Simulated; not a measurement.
# TlCl5, PBE: a self-consistent calculation at fixed positions

Program: an electronic-structure code (development build), plane waves with its own PAW datasets. The system is an isolated atom, molecule or cluster in a periodic box.

## Input

Lengths are in Å, energies in eV and positions fractional. Keys for the starting density, mixing and convergence are left out.

```yaml
crystal:
  lattice:
    - [14.095373, 0.0, 0.0]
    - [0.0, 14.095373, 0.0]
    - [0.0, 0.0, 14.095373]
  atoms:
    - { symbol: Tl, position: [0.5, 0.5, 0.5] }
    - { symbol: Cl, position: [0.675940522, 0.5, 0.5] }
    - { symbol: Cl, position: [0.412029739, 0.652368962, 0.5] }
    - { symbol: Cl, position: [0.412029739, 0.347631038, 0.5] }
    - { symbol: Cl, position: [0.5, 0.5, 0.675940522] }
    - { symbol: Cl, position: [0.5, 0.5, 0.324059478] }
kpoints:
  mp_grid: { grid: [1, 1, 1], shift: [0.0, 0.0, 0.0] }
magnetization:
  spin_polarized: false
scf:
  occupations: { method: fermi_dirac }
  lower_state_search: "off"
hamiltonian:
  pseudopotentials: { kind: paw }
  xc: pbe
basis:
  ecutwfc: 420
```

## Result

- Free energy: -16841.7771 eV per cell, -2806.9629 eV per atom (its zero depends on the PAW datasets)
- Energy extrapolated to zero smearing: -16841.5313 eV per cell
- Valence electrons: 48
- k-points at the start of the run: 1
- Spin: not polarised

Electrons near each atom are the smooth valence density's integral over a sphere (radii in Å: Tl 1.40, Cl 1.28). The spheres may overlap, only waves up to 11 Å⁻¹ are summed, and the values aren't ionic charges.

| Atom | Electrons |
|---|---|
| Tl 1 | 11.31 |
| Cl 2 | 6.05 |
| Cl 3 | 6.05 |
| Cl 4 | 6.05 |
| Cl 5 | 6.03 |
| Cl 6 | 6.03 |

Long-wave Fourier components of the smooth valence density, as its integral over the cell times exp(-iG·r), in electrons:

| h k l | d, Å | Re | Im |
|---|---|---|---|
| 0 0 1 | 14.095 | -38.9 | 0.00 |
| 0 1 0 | 14.095 | -40.6 | 0.00 |
| 1 0 0 | 14.095 | -40.6 | -1.06 |
| 0 1 1 | 9.967 | 32.0 | 0.00 |
| 0 1 -1 | 9.967 | 32.0 | 0.00 |
| 1 0 1 | 9.967 | 32.0 | 1.02 |
| 1 0 -1 | 9.967 | 32.0 | 1.02 |
| 1 1 0 | 9.967 | 34.5 | -1.90 |
| 1 -1 0 | 9.967 | 34.5 | -1.90 |
| 1 1 1 | 8.138 | -26.4 | 1.83 |
| 1 1 -1 | 8.138 | -26.4 | 1.83 |
| 1 -1 1 | 8.138 | -26.4 | 1.83 |
| 1 -1 -1 | 8.138 | -26.4 | 1.83 |
| 0 0 2 | 7.048 | 22.3 | 0.00 |

This state isn't known to be the ground state.
